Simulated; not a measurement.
# Cu4Te8Ga4, PBE: a self-consistent calculation at fixed positions

Program: an electronic-structure code (development build), plane waves with its own PAW datasets. The cell is strained, with displaced atoms. It was generated, and needn't be a real material.

## Input

Lengths are in Å, energies in eV and positions fractional. Keys for the starting density, mixing and convergence are left out.

```yaml
crystal:
  lattice:
    - [-3.000745, 2.87366, 5.725807]
    - [6.111421, 0.115363, -0.002733]
    - [3.231471, 8.958953, -5.779781]
  atoms:
    - { symbol: Cu, position: [0.005473, 0.994765, 0.013786] }
    - { symbol: Cu, position: [0.535044, 0.026067, 0.499961] }
    - { symbol: Cu, position: [0.132499, 0.258881, 0.630257] }
    - { symbol: Cu, position: [0.621346, 0.243941, 0.107606] }
    - { symbol: Te, position: [0.30797, 0.370404, 0.057813] }
    - { symbol: Te, position: [0.804886, 0.36481, 0.572356] }
    - { symbol: Te, position: [0.186196, 0.102293, 0.442998] }
    - { symbol: Te, position: [0.663038, 0.117847, 0.929339] }
    - { symbol: Te, position: [0.069057, 0.871927, 0.821952] }
    - { symbol: Te, position: [0.595975, 0.868819, 0.316687] }
    - { symbol: Te, position: [0.444539, 0.632348, 0.68568] }
    - { symbol: Te, position: [0.95129, 0.618069, 0.173672] }
    - { symbol: Ga, position: [0.241975, 0.507755, 0.252813] }
    - { symbol: Ga, position: [0.775935, 0.523321, 0.73878] }
    - { symbol: Ga, position: [0.360123, 0.724383, 0.869802] }
    - { symbol: Ga, position: [0.855952, 0.762633, 0.361881] }
kpoints:
  mp_grid: { grid: [3, 4, 2], shift: [0.5, 0.5, 0.0] }
magnetization:
  spin_polarized: false
scf:
  occupations: { method: fermi_dirac }
  lower_state_search: "off"
hamiltonian:
  pseudopotentials: { kind: paw }
  xc: pbe
basis:
  ecutwfc: 420
```

## Result

- Free energy: -97473.1471 eV per cell, -6092.0717 eV per atom (its zero depends on the PAW datasets)
- Energy extrapolated to zero smearing: -97473.1456 eV per cell
- Valence electrons: 256
- k-points at the start of the run: 12
- Spin: not polarised

Electrons near each atom are the smooth valence density's integral over a sphere (radii in Å: Cu 1.40, Te 1.40, Ga 1.40). The spheres may overlap, only waves up to 11 Å⁻¹ are summed, and the values aren't ionic charges.

| Atom | Electrons |
|---|---|
| Cu 1 | 18.67 |
| Cu 2 | 18.66 |
| Cu 3 | 18.54 |
| Cu 4 | 18.59 |
| Te 5 | 14.29 |
| Te 6 | 14.34 |
| Te 7 | 14.21 |
| Te 8 | 14.26 |
| Te 9 | 14.31 |
| Te 10 | 14.47 |
| Te 11 | 14.30 |
| Te 12 | 14.32 |
| Ga 13 | 12.19 |
| Ga 14 | 12.26 |
| Ga 15 | 12.33 |
| Ga 16 | 12.47 |

Long-wave Fourier components of the smooth valence density, as the integral over the cell of the density times exp(-iG·r), in electrons:

| h k l | d, Å | Re | Im |
|---|---|---|---|
| 0 0 1 | 10.552 | 2.63 | 2.66 |
| 1 0 0 | 6.397 | 1.07 | 3.12 |
| 1 0 -1 | 5.738 | -0.35 | -4.08 |
| 1 -1 -1 | 5.393 | 6.67 | -12.1 |
| 0 1 0 | 5.390 | 12.8 | -10.8 |
| 0 1 1 | 5.355 | 0.58 | -2.40 |
| 0 0 2 | 5.276 | 14.5 | -16.4 |
| 1 0 1 | 5.237 | 15.8 | 1.06 |
| 1 -1 0 | 5.201 | -0.12 | 0.90 |
| 1 -1 -2 | 4.484 | 0.78 | -9.15 |
| 0 1 -1 | 4.388 | -3.96 | 5.57 |
| 0 1 2 | 4.332 | 0.21 | -5.44 |
| 1 0 -2 | 4.293 | -6.27 | 6.67 |
| 1 -1 1 | 4.169 | -0.05 | -10.5 |

This state isn't known to be the ground state.
